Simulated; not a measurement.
# Cr2Cs4, r2SCAN: a self-consistent calculation at fixed positions

Program: an electronic-structure code (development build), plane waves with its own PAW datasets. The cell is a known structure type with other elements put in, at an estimated volume. It was generated, and needn't be a real material.

## Input

Lengths are in Å, energies in eV and positions fractional. Keys for the starting density, mixing and convergence are left out.

```yaml
crystal:
  lattice:
    - [0.0, 6.392204, 0.0]
    - [7.883344, -3.196102, 0.0]
    - [3.413336, 0.0, -7.286685]
  atoms:
    - { symbol: Cr, position: [0.818, 0.636, 0.631] }
    - { symbol: Cr, position: [0.182, 0.364, 0.369] }
    - { symbol: Cs, position: [0.145, 0.29, 0.895] }
    - { symbol: Cs, position: [0.855, 0.71, 0.105] }
    - { symbol: Cs, position: [0.524, 0.048, 0.743] }
    - { symbol: Cs, position: [0.476, 0.952, 0.257] }
kpoints:
  mp_grid: { grid: [3, 3, 3], shift: [0.0, 0.0, 0.5] }
magnetization:
  spin_polarized: false
scf:
  occupations: { method: fermi_dirac }
  lower_state_search: "off"
hamiltonian:
  pseudopotentials: { kind: paw }
  xc: r2scan
basis:
  ecutwfc: 500
```

## Result

- Free energy: -29495.4822 eV per cell, -4915.9137 eV per atom (its zero depends on the PAW datasets)
- Energy extrapolated to zero smearing: -29495.2453 eV per cell
- Valence electrons: 64
- k-points at the start of the run: 10
- Spin: not polarised

Electrons near each atom are the smooth valence density's integral over a sphere (radii in Å: Cr 1.40, Cs 1.40). The spheres may overlap, only waves up to 11 Å⁻¹ are summed, and the values aren't ionic charges.

| Atom | Electrons |
|---|---|
| Cr 1 | 12.68 |
| Cr 2 | 12.68 |
| Cs 3 | 6.67 |
| Cs 4 | 6.67 |
| Cs 5 | 6.67 |
| Cs 6 | 6.67 |

Long-wave Fourier components of the smooth valence density, as its integral over the cell times exp(-iG·r), in electrons:

| h k l | d, Å | Re | Im |
|---|---|---|---|
| 0 0 1 | 7.287 | -7.15 | 0.00 |
| 0 1 0 | 7.139 | -7.22 | 0.00 |
| 0 1 1 | 6.720 | 6.10 | 0.00 |
| 1 0 0 | 5.834 | 5.62 | 0.00 |
| 1 -1 0 | 5.834 | 5.62 | 0.00 |
| 1 0 1 | 4.996 | -12.9 | 0.00 |
| 1 -1 -1 | 4.996 | -12.9 | 0.00 |
| 0 1 -1 | 4.273 | 11.2 | 0.00 |
| 1 0 -1 | 4.212 | 10.5 | 0.00 |
| 1 -1 1 | 4.212 | 10.5 | 0.00 |
| 0 1 2 | 4.005 | 16.5 | 0.00 |
| 1 1 1 | 3.984 | 10.7 | 0.00 |
| 1 -2 -1 | 3.984 | 10.7 | 0.00 |
| 0 2 1 | 3.931 | 13.4 | 0.00 |

This state isn't known to be the ground state.
